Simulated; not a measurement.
# N2B2, PBE: a self-consistent calculation at fixed positions

Program: an electronic-structure code (development build), plane waves with its own PAW datasets. The cell matches entry 1010330 of the Crystallography Open Database, at 0.984 times its volume per atom.

## Input

Lengths are in Å, energies in eV and positions fractional. Keys for the starting density, mixing and convergence are left out.

```yaml
crystal:
  lattice:
    - [1.248461, 2.162393, 0.0]
    - [-1.248461, 2.162393, 0.0]
    - [0.0, 0.0, 6.65514]
  atoms:
    - { symbol: "N", position: [0.0, 0.0, 0.0] }
    - { symbol: "N", position: [0.0, 0.0, 0.5] }
    - { symbol: B, position: [0.3333, 0.3334, 0.05] }
    - { symbol: B, position: [0.6667, 0.6666, 0.95] }
kpoints:
  mp_grid: { grid: [8, 8, 3], shift: [0.0, 0.0, 0.5] }
magnetization:
  spin_polarized: false
scf:
  occupations: { method: fermi_dirac }
  lower_state_search: "off"
hamiltonian:
  pseudopotentials: { kind: paw }
  xc: pbe
basis:
  ecutwfc: 420
```

## Result

- Free energy: -1063.4743 eV per cell, -265.8686 eV per atom (its zero depends on the PAW datasets)
- Energy extrapolated to zero smearing: -1063.4181 eV per cell
- Valence electrons: 16
- k-points at the start of the run: 57
- Spin: not polarised

Electrons near each atom are the smooth valence density's integral over a sphere (radii in Å: N 1.02, B 1.15). The spheres may overlap, only waves up to 11 Å⁻¹ are summed, and the values aren't ionic charges.

| Atom | Electrons |
|---|---|
| N 1 | 6.11 |
| N 2 | 4.05 |
| B 3 | 5.25 |
| B 4 | 5.25 |

Long-wave Fourier components of the smooth valence density, as its integral over the cell times exp(-iG·r), in electrons:

| h k l | d, Å | Re | Im |
|---|---|---|---|
| 0 0 1 | 6.655 | 4.64 | 0.00 |
| 0 0 2 | 3.328 | 9.46 | 0.00 |
| 0 0 3 | 2.218 | 1.42 | 0.00 |
| 0 1 0 | 2.162 | 3.79 | 0.00 |
| 1 0 0 | 2.162 | 3.79 | 0.00 |
| 1 1 0 | 2.162 | 3.79 | 0.00 |
| 0 1 1 | 2.057 | -0.67 | 0.00 |
| 0 1 -1 | 2.057 | -0.10 | 0.00 |
| 1 0 1 | 2.057 | -0.67 | 0.00 |
| 1 0 -1 | 2.057 | -0.10 | 0.00 |
| 1 1 1 | 2.057 | -0.10 | 0.00 |
| 1 1 -1 | 2.057 | -0.67 | 0.00 |
| 0 1 2 | 1.813 | 2.62 | 0.00 |
| 0 1 -2 | 1.813 | 3.28 | 0.00 |

This state isn't known to be the ground state.
